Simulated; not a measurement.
# Al2S8P2, a composed functional: a self-consistent calculation at fixed positions

Program: an electronic-structure code (development build), plane waves with its own PAW datasets. The cell is strained, with displaced atoms. It was generated, and needn't be a real material.

## Input

Lengths are in Å, energies in eV and positions fractional. Keys for the starting density, mixing and convergence are left out.

```yaml
crystal:
  lattice:
    - [5.577888, 0.138118, 0.076326]
    - [0.139595, 5.669229, 0.006698]
    - [0.123128, 0.010691, 9.148838]
  atoms:
    - { symbol: Al, position: [0.507804, 0.999382, 0.498499] }
    - { symbol: S, position: [0.194164, 0.261269, 0.124193] }
    - { symbol: S, position: [0.803084, 0.735781, 0.124888] }
    - { symbol: S, position: [0.191898, 0.744746, 0.876181] }
    - { symbol: S, position: [0.805075, 0.259374, 0.873845] }
    - { symbol: Al, position: [0.0029, 0.998609, 0.00148] }
    - { symbol: S, position: [0.744131, 0.795788, 0.633328] }
    - { symbol: S, position: [0.25452, 0.194114, 0.628958] }
    - { symbol: S, position: [0.744959, 0.197556, 0.36678] }
    - { symbol: S, position: [0.258924, 0.801513, 0.369331] }
    - { symbol: P, position: [0.006633, 0.500632, 0.000634] }
    - { symbol: P, position: [0.00369, 0.991778, 0.498165] }
kpoints:
  mp_grid: { grid: [3, 3, 2], shift: [0.5, 0.5, 0.0] }
magnetization:
  spin_polarized: false
scf:
  occupations: { method: fermi_dirac, width: 0.0603 }
  lower_state_search: "off"
hamiltonian:
  pseudopotentials: { kind: paw }
  xc: { exchange: slater, correlation: lda }
basis:
  ecutwfc: 420
```

## Result

- Free energy: -9438.9138 eV per cell, -786.5761 eV per atom (its zero depends on the PAW datasets)
- Energy extrapolated to zero smearing: -9438.9138 eV per cell
- Valence electrons: 64
- k-points at the start of the run: 10
- Spin: not polarised

Electrons near each atom are the smooth valence density's integral over a sphere (radii in Å: Al 1.40, S 1.32, P 1.39). The spheres may overlap, only waves up to 11 Å⁻¹ are summed, and the values aren't ionic charges.

| Atom | Electrons |
|---|---|
| Al 1 | 3.20 |
| S 2 | 5.50 |
| S 3 | 5.51 |
| S 4 | 5.53 |
| S 5 | 5.40 |
| Al 6 | 3.05 |
| S 7 | 5.36 |
| S 8 | 5.38 |
| S 9 | 5.38 |
| S 10 | 5.43 |
| P 11 | 5.45 |
| P 12 | 4.95 |

Long-wave Fourier components of the smooth valence density, as the integral over the cell of the density times exp(-iG·r), in electrons:

| h k l | d, Å | Re | Im |
|---|---|---|---|
| 0 0 1 | 9.146 | 0.70 | -0.11 |
| 0 1 0 | 5.664 | 8.41 | 0.31 |
| 1 0 0 | 5.571 | 12.9 | -0.09 |
| 0 1 1 | 4.818 | -11.0 | 0.00 |
| 1 0 1 | 4.816 | 7.64 | 0.08 |
| 0 1 -1 | 4.813 | -10.7 | -0.25 |
| 1 0 -1 | 4.702 | 7.57 | -0.11 |
| 0 0 2 | 4.573 | 7.81 | 0.05 |
| 1 1 0 | 4.074 | -0.61 | -0.23 |
| 1 -1 0 | 3.877 | -0.53 | -0.33 |
| 1 1 1 | 3.750 | -2.68 | -0.24 |
| 1 1 -1 | 3.693 | -2.83 | 0.53 |
| 1 -1 1 | 3.593 | -2.43 | 0.65 |
| 1 0 2 | 3.583 | 4.26 | -0.49 |

This state isn't known to be the ground state.
